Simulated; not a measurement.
# Pd2Si2La, r2SCAN: a self-consistent calculation at fixed positions

Program: an electronic-structure code (development build), plane waves with its own PAW datasets. The cell matches entry 1539730 of the Crystallography Open Database, at 1.003 times its volume per atom.

## Input

Lengths are in Å, energies in eV and positions fractional. Keys for the starting density, mixing and convergence are left out.

```yaml
crystal:
  lattice:
    - [-2.14176257, 2.14176257, 4.95523473]
    - [2.14176257, -2.14176257, 4.95523473]
    - [2.14176257, 2.14176257, -4.95523473]
  atoms:
    - { symbol: Pd, position: [0.75, 0.25, 0.5] }
    - { symbol: Pd, position: [0.25, 0.75, 0.5] }
    - { symbol: Si, position: [0.375, 0.375, 0.0] }
    - { symbol: Si, position: [0.625, 0.625, 0.0] }
    - { symbol: La, position: [0.0, 0.0, 0.0] }
kpoints:
  mp_grid: { grid: [5, 5, 6], shift: [0.5, 0.5, 0.0] }
magnetization:
  spin_polarized: false
scf:
  occupations: { method: fermi_dirac }
  lower_state_search: "off"
hamiltonian:
  pseudopotentials: { kind: paw }
  xc: r2scan
basis:
  ecutwfc: 500
```

## Result

- Free energy: -21519.1186 eV per cell, -4303.8237 eV per atom (its zero depends on the PAW datasets)
- Energy extrapolated to zero smearing: -21519.0784 eV per cell
- Valence electrons: 55
- k-points at the start of the run: 48
- Spin: not polarised

Electrons near each atom are the smooth valence density's integral over a sphere (radii in Å: Pd 1.40, Si 1.40, La 1.40). The spheres may overlap, only waves up to 11 Å⁻¹ are summed, and the values aren't ionic charges.

| Atom | Electrons |
|---|---|
| Pd 1 | 17.56 |
| Pd 2 | 17.56 |
| Si 3 | 3.59 |
| Si 4 | 3.59 |
| La 5 | 8.19 |

Long-wave Fourier components of the smooth valence density, as its integral over the cell times exp(-iG·r), in electrons:

| h k l | d, Å | Re | Im |
|---|---|---|---|
| 1 1 -1 | 4.955 | -23.1 | 0.00 |
| 0 1 0 | 3.932 | 3.09 | 0.00 |
| 0 1 -1 | 3.932 | 3.09 | 0.00 |
| 1 0 0 | 3.932 | 3.09 | 0.00 |
| 1 0 -1 | 3.932 | 3.09 | 0.00 |
| 0 0 1 | 3.029 | -17.4 | 0.00 |
| 1 -1 0 | 3.029 | -17.4 | 0.00 |
| 1 2 -2 | 2.616 | 3.92 | 0.00 |
| 1 2 -1 | 2.616 | 3.92 | 0.00 |
| 2 1 -2 | 2.616 | 3.92 | 0.00 |
| 2 1 -1 | 2.616 | 3.92 | 0.00 |
| 0 2 -1 | 2.584 | 23.3 | 0.00 |
| 1 1 0 | 2.584 | 23.3 | 0.00 |
| 1 1 -2 | 2.584 | 23.3 | 0.00 |

This state isn't known to be the ground state.
